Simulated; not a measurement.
# InLi2AuSc4Te4, a composed functional: a self-consistent calculation at fixed positions

Program: an electronic-structure code (development build), plane waves with its own PAW datasets. The cell is a stack of two films. It was generated, and needn't be a real material.

## Input

Lengths are in Å, energies in eV and positions fractional. Keys for the starting density, mixing and convergence are left out.

```yaml
crystal:
  lattice:
    - [4.324306, -0.04476, -0.060388]
    - [0.067963, -6.56434, 0.011992]
    - [-0.136644, -0.017871, 9.771349]
  atoms:
    - { symbol: In, position: [0.21222, 0.72529, 0.113412] }
    - { symbol: Li, position: [0.716679, 0.974741, 0.111259] }
    - { symbol: Au, position: [0.738505, 0.466282, 0.122894] }
    - { symbol: Li, position: [0.222807, 0.234495, 0.117865] }
    - { symbol: Sc, position: [0.918931, 0.525275, 0.55785] }
    - { symbol: Sc, position: [0.433618, 0.519822, 0.901347] }
    - { symbol: Sc, position: [0.925692, 0.018634, 0.555475] }
    - { symbol: Sc, position: [0.427632, 0.003784, 0.899962] }
    - { symbol: Te, position: [0.435682, 0.765697, 0.435994] }
    - { symbol: Te, position: [0.926168, 0.760246, 0.784578] }
    - { symbol: Te, position: [0.943204, 0.262103, 0.312764] }
    - { symbol: Te, position: [0.452559, 0.266783, 0.673096] }
kpoints:
  mp_grid: { grid: [4, 3, 2], shift: [0.0, 0.5, 0.0] }
magnetization:
  spin_polarized: false
scf:
  occupations: { method: fermi_dirac, width: 0.0187 }
  lower_state_search: "off"
hamiltonian:
  pseudopotentials: { kind: paw }
  xc:
    exchange: { pbe: { weight: 1.0, kappa: 0.828, mu: 0.1448 } }
    correlation: pbe
basis:
  ecutwfc: 420
```

## Result

- Free energy: -55080.7963 eV per cell, -4590.0664 eV per atom (its zero depends on the PAW datasets)
- Energy extrapolated to zero smearing: -55080.7936 eV per cell
- Valence electrons: 146
- k-points at the start of the run: 14
- Spin: not polarised

Electrons near each atom are the smooth valence density's integral over a sphere (radii in Å: In 1.40, Li 1.40, Au 1.40, Sc 1.40, Te 1.40). The spheres may overlap, only waves up to 11 Å⁻¹ are summed, and the values aren't ionic charges.

| Atom | Electrons |
|---|---|
| In 1 | 11.61 |
| Li 2 | 2.80 |
| Au 3 | 18.11 |
| Li 4 | 3.18 |
| Sc 5 | 9.61 |
| Sc 6 | 9.76 |
| Sc 7 | 9.58 |
| Sc 8 | 9.59 |
| Te 9 | 14.18 |
| Te 10 | 14.34 |
| Te 11 | 14.38 |
| Te 12 | 14.31 |

Long-wave Fourier components of the smooth valence density, as its integral over the cell times exp(-iG·r), in electrons:

| h k l | d, Å | Re | Im |
|---|---|---|---|
| 0 0 1 | 9.768 | 0.44 | 3.03 |
| 0 1 0 | 6.563 | -15.8 | 6.77 |
| 0 1 1 | 5.458 | -16.6 | 16.8 |
| 0 1 -1 | 5.438 | -4.79 | -4.08 |
| 0 0 2 | 4.884 | 2.15 | -12.3 |
| 1 0 0 | 4.322 | 0.12 | 7.39 |
| 1 0 -1 | 3.994 | -15.5 | 6.22 |
| 0 1 2 | 3.926 | -9.19 | 28.4 |
| 1 0 1 | 3.912 | -5.24 | -12.9 |
| 0 1 -2 | 3.911 | 11.6 | -1.00 |
| 1 1 0 | 3.645 | 9.60 | -9.52 |
| 1 -1 0 | 3.576 | -8.42 | -11.8 |
| 1 1 -1 | 3.439 | 39.9 | 19.5 |
| 1 1 1 | 3.391 | -33.7 | -11.3 |

This state isn't known to be the ground state.
